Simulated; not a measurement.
# Ga4Se4, r2SCAN: a self-consistent calculation at fixed positions

Program: an electronic-structure code (development build), plane waves with its own PAW datasets. The cell is strained, with displaced atoms. It was generated, and needn't be a real material.

## Input

Lengths are in Å, energies in eV and positions fractional. Keys for the starting density, mixing and convergence are left out.

```yaml
crystal:
  lattice:
    - [3.763549, -0.076857, -0.034473]
    - [-1.948335, 3.314556, -0.063394]
    - [-0.146655, -0.396077, 16.242808]
  atoms:
    - { symbol: Ga, position: [0.328629, 0.664387, 0.179725] }
    - { symbol: Ga, position: [0.660702, 0.360571, 0.681177] }
    - { symbol: Ga, position: [0.330362, 0.665995, 0.30561] }
    - { symbol: Ga, position: [0.586009, 0.308873, 0.813852] }
    - { symbol: Se, position: [0.281528, 0.628117, 0.586297] }
    - { symbol: Se, position: [0.721238, 0.365304, 0.111272] }
    - { symbol: Se, position: [0.294431, 0.649198, 0.899649] }
    - { symbol: Se, position: [0.65345, 0.337292, 0.400553] }
kpoints:
  mp_grid: { grid: [6, 6, 2], shift: [0.5, 0.0, 0.5] }
magnetization:
  spin_polarized: false
scf:
  occupations: { method: fermi_dirac }
  lower_state_search: "off"
hamiltonian:
  pseudopotentials: { kind: paw }
  xc: r2scan
basis:
  ecutwfc: 500
```

## Result

- Free energy: -37076.1376 eV per cell, -4634.5172 eV per atom (its zero depends on the PAW datasets)
- Energy extrapolated to zero smearing: -37076.1372 eV per cell
- Valence electrons: 116
- k-points at the start of the run: 36
- Spin: not polarised

Electrons near each atom are the smooth valence density's integral over a sphere (radii in Å: Ga 1.40, Se 1.40). The spheres may overlap, only waves up to 11 Å⁻¹ are summed, and the values aren't ionic charges.

| Atom | Electrons |
|---|---|
| Ga 1 | 12.60 |
| Ga 2 | 12.04 |
| Ga 3 | 12.23 |
| Ga 4 | 12.14 |
| Se 5 | 14.92 |
| Se 6 | 15.20 |
| Se 7 | 15.00 |
| Se 8 | 14.93 |

Long-wave Fourier components of the smooth valence density, as the integral over the cell of the density times exp(-iG·r), in electrons:

| h k l | d, Å | Re | Im |
|---|---|---|---|
| 0 0 1 | 16.226 | -0.80 | -2.13 |
| 0 0 2 | 8.113 | -14.3 | -1.54 |
| 0 0 3 | 5.409 | -7.22 | 3.16 |
| 0 0 4 | 4.056 | -42.0 | 0.03 |
| 1 -1 0 | 3.320 | -40.0 | -3.12 |
| 0 1 0 | 3.271 | -47.6 | -0.68 |
| 1 -1 1 | 3.258 | 7.94 | 6.24 |
| 1 -1 -1 | 3.248 | -11.1 | -2.90 |
| 0 0 5 | 3.245 | -1.14 | 6.37 |
| 0 1 -1 | 3.238 | -7.71 | 1.51 |
| 1 0 0 | 3.204 | -36.0 | -5.20 |
| 0 1 1 | 3.176 | 9.74 | 2.51 |
| 1 0 -1 | 3.168 | 3.63 | 1.15 |
| 1 0 1 | 3.119 | -0.39 | -1.91 |

This state isn't known to be the ground state.
